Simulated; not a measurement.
# Te, PBE: a self-consistent calculation at fixed positions

Program: an electronic-structure code (development build), plane waves with its own PAW datasets. The system is an isolated atom, molecule or cluster in a periodic box.

## Input

Lengths are in Å, energies in eV and positions fractional. Keys for the starting density, mixing and convergence are left out.

```yaml
crystal:
  lattice:
    - [5.959545, 0.0, 0.0]
    - [0.0, 7.957545, 0.0]
    - [0.0, 0.0, 6.432138]
  atoms:
    - { symbol: Te, position: [0.181338, 0.143074, 0.896575] }
kpoints:
  mp_grid: { grid: [1, 1, 1], shift: [0.0, 0.0, 0.0] }
magnetization:
  spin_polarized: false
scf:
  occupations: { method: fermi_dirac }
  lower_state_search: "off"
hamiltonian:
  pseudopotentials: { kind: paw }
  xc: pbe
basis:
  ecutwfc: 420
```

## Result

- Free energy: -6977.0426 eV per cell, -6977.0426 eV per atom (its zero depends on the PAW datasets)
- Energy extrapolated to zero smearing: -6976.8525 eV per cell
- Valence electrons: 16
- k-points at the start of the run: 1
- Spin: not polarised

Electrons near each atom are the smooth valence density's integral over a sphere (radii in Å: Te 1.40). The spheres may overlap, only waves up to 11 Å⁻¹ are summed, and the values aren't ionic charges.

| Atom | Electrons |
|---|---|
| Te 1 | 13.83 |

Long-wave Fourier components of the smooth valence density, as its integral over the cell times exp(-iG·r), in electrons:

| h k l | d, Å | Re | Im |
|---|---|---|---|
| 0 1 0 | 7.957 | 9.06 | -11.4 |
| 0 0 1 | 6.432 | 11.1 | 8.42 |
| 1 0 0 | 5.960 | 5.70 | -12.4 |
| 0 1 1 | 5.002 | 12.4 | -3.15 |
| 0 1 -1 | 5.002 | 0.28 | -12.8 |
| 1 1 0 | 4.770 | -5.66 | -11.2 |
| 1 -1 0 | 4.770 | 12.2 | -2.99 |
| 1 0 1 | 4.372 | 10.7 | -5.67 |
| 1 0 -1 | 4.372 | -2.62 | -11.8 |
| 0 2 0 | 3.979 | -2.56 | -11.1 |
| 1 1 1 | 3.832 | 2.03 | -11.0 |
| 1 1 -1 | 3.832 | -10.1 | -4.91 |
| 1 -1 1 | 3.832 | 10.3 | 4.46 |
| 1 -1 -1 | 3.832 | 7.05 | -8.70 |

This state isn't known to be the ground state.
